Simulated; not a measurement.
# Bi2N8Mn4, r2SCAN: a self-consistent calculation at fixed positions

Program: an electronic-structure code (development build), plane waves with its own PAW datasets. The cell is a known structure type with other elements put in, then strained and with its atoms displaced. It was generated, and needn't be a real material.

## Input

Lengths are in Å, energies in eV and positions fractional. Keys for the starting density, mixing and convergence are left out.

```yaml
crystal:
  lattice:
    - [-0.108969, 4.157105, 4.166575]
    - [4.386913, -0.231713, 4.289319]
    - [4.37105, 4.263986, -0.21585]
  atoms:
    - { symbol: Bi, position: [0.984407, 0.047802, 0.981144] }
    - { symbol: Bi, position: [0.238015, 0.254309, 0.266367] }
    - { symbol: "N", position: [0.36872, 0.386678, 0.400727] }
    - { symbol: "N", position: [0.410623, 0.851319, 0.848198] }
    - { symbol: "N", position: [0.38374, 0.414996, 0.840173] }
    - { symbol: "N", position: [0.845159, 0.417491, 0.853465] }
    - { symbol: "N", position: [0.860828, 0.378205, 0.422903] }
    - { symbol: "N", position: [0.863399, 0.821302, 0.889356] }
    - { symbol: "N", position: [0.373121, 0.837453, 0.384942] }
    - { symbol: "N", position: [0.895625, 0.861338, 0.374203] }
    - { symbol: Mn, position: [0.625411, 0.589626, 0.659053] }
    - { symbol: Mn, position: [0.142414, 0.611188, 0.582516] }
    - { symbol: Mn, position: [0.625807, 0.588757, 0.172578] }
    - { symbol: Mn, position: [0.611197, 0.099177, 0.64588] }
kpoints:
  mp_grid: { grid: [4, 4, 4], shift: [0.5, 0.5, 0.5] }
magnetization:
  spin_polarized: false
scf:
  occupations: { method: fermi_dirac }
  lower_state_search: "off"
hamiltonian:
  pseudopotentials: { kind: paw }
  xc: r2scan
basis:
  ecutwfc: 500
```

## Result

- Free energy: -43504.5968 eV per cell, -3107.4712 eV per atom (its zero depends on the PAW datasets)
- Energy extrapolated to zero smearing: -43504.3128 eV per cell
- Valence electrons: 130
- k-points at the start of the run: 32
- Spin: not polarised

Electrons near each atom are the smooth valence density's integral over a sphere (radii in Å: Bi 1.40, N 1.02, Mn 1.40). The spheres may overlap, only waves up to 11 Å⁻¹ are summed, and the values aren't ionic charges.

| Atom | Electrons |
|---|---|
| Bi 1 | 13.30 |
| Bi 2 | 13.48 |
| N 3 | 5.14 |
| N 4 | 4.81 |
| N 5 | 4.84 |
| N 6 | 5.08 |
| N 7 | 5.00 |
| N 8 | 4.72 |
| N 9 | 4.79 |
| N 10 | 4.79 |
| Mn 11 | 15.62 |
| Mn 12 | 15.24 |
| Mn 13 | 14.75 |
| Mn 14 | 14.57 |

Long-wave Fourier components of the smooth valence density, as its integral over the cell times exp(-iG·r), in electrons:

| h k l | d, Å | Re | Im |
|---|---|---|---|
| 0 1 0 | 5.182 | -15.0 | 3.95 |
| 0 0 1 | 5.157 | -12.7 | 8.96 |
| 1 0 0 | 4.984 | -9.06 | 7.63 |
| 1 1 1 | 4.822 | -4.02 | -10.9 |
| 0 1 1 | 4.431 | 5.19 | -0.30 |
| 1 1 0 | 4.325 | 3.01 | -2.75 |
| 1 0 1 | 4.315 | -3.15 | 2.04 |
| 0 1 -1 | 3.182 | 16.8 | -4.20 |
| 1 -1 0 | 3.139 | 15.6 | 1.55 |
| 1 0 -1 | 3.131 | 17.4 | 9.75 |
| 1 2 1 | 3.060 | 16.0 | -6.84 |
| 1 1 2 | 3.046 | 15.0 | 10.4 |
| 2 1 1 | 2.942 | 15.2 | 0.70 |
| 0 2 1 | 2.685 | 14.7 | 19.8 |

This state isn't known to be the ground state.
